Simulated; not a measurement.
# Al2W2O8, PBE: a self-consistent calculation at fixed positions

Program: an electronic-structure code (development build), plane waves with its own PAW datasets. The cell is a slab in vacuum. It was generated, and needn't be a real material.

## Input

Lengths are in Å, energies in eV and positions fractional. Keys for the starting density, mixing and convergence are left out.

```yaml
crystal:
  lattice:
    - [6.895496, 0.0, 0.0]
    - [-2.357831, 5.207395, 0.0]
    - [0.0, 0.0, 13.252154]
  atoms:
    - { symbol: Al, position: [0.881041, 0.035947, 0.207743] }
    - { symbol: Al, position: [0.887878, 0.540118, 0.188547] }
    - { symbol: W, position: [0.394994, 0.04704, 0.20091] }
    - { symbol: W, position: [0.399918, 0.579653, 0.1936] }
    - { symbol: O, position: [0.685818, 0.71039, 0.187721] }
    - { symbol: O, position: [0.093184, 0.409838, 0.195363] }
    - { symbol: O, position: [0.086432, 0.905551, 0.194823] }
    - { symbol: O, position: [0.686095, 0.196595, 0.1961] }
    - { symbol: O, position: [0.894688, 0.058129, 0.056454] }
    - { symbol: O, position: [0.376083, 0.800656, 0.077634] }
    - { symbol: O, position: [0.381338, 0.299056, 0.098871] }
    - { symbol: O, position: [0.890508, 0.562318, 0.04742] }
kpoints:
  mp_grid: { grid: [3, 4, 1], shift: [0.5, 0.5, 0.0] }
magnetization:
  spin_polarized: false
scf:
  occupations: { method: fermi_dirac }
  lower_state_search: "off"
hamiltonian:
  pseudopotentials: { kind: paw }
  xc: pbe
basis:
  ecutwfc: 420
```

## Result

- Free energy: -26375.5926 eV per cell, -2197.9661 eV per atom (its zero depends on the PAW datasets)
- Energy extrapolated to zero smearing: -26375.4388 eV per cell
- Valence electrons: 82
- k-points at the start of the run: 6
- Spin: not polarised

Electrons near each atom are the smooth valence density's integral over a sphere (radii in Å: Al 1.40, W 1.40, O 0.95). The spheres may overlap, only waves up to 11 Å⁻¹ are summed, and the values aren't ionic charges.

| Atom | Electrons |
|---|---|
| Al 1 | 3.29 |
| Al 2 | 3.32 |
| W 3 | 12.95 |
| W 4 | 13.11 |
| O 5 | 5.90 |
| O 6 | 5.78 |
| O 7 | 5.79 |
| O 8 | 5.87 |
| O 9 | 5.28 |
| O 10 | 5.47 |
| O 11 | 5.58 |
| O 12 | 5.34 |

Long-wave Fourier components of the smooth valence density, as its integral over the cell times exp(-iG·r), in electrons:

| h k l | d, Å | Re | Im |
|---|---|---|---|
| 0 0 1 | 13.252 | 40.4 | -62.3 |
| 0 0 2 | 6.626 | -24.6 | -48.7 |
| 1 0 0 | 6.282 | -9.99 | -7.99 |
| 1 0 1 | 5.676 | -10.4 | 9.50 |
| 1 0 -1 | 5.676 | 6.86 | -13.1 |
| 0 1 0 | 5.207 | 1.34 | 2.50 |
| 1 -1 0 | 5.199 | -1.56 | 1.13 |
| 0 1 1 | 4.847 | 1.26 | 0.20 |
| 0 1 -1 | 4.847 | -1.47 | 3.17 |
| 1 -1 1 | 4.840 | 0.79 | 1.52 |
| 1 -1 -1 | 4.840 | -1.40 | -0.49 |
| 1 0 2 | 4.559 | 4.87 | 15.0 |
| 1 0 -2 | 4.559 | 16.6 | 0.14 |
| 0 0 3 | 4.417 | -32.2 | 3.56 |

This state isn't known to be the ground state.
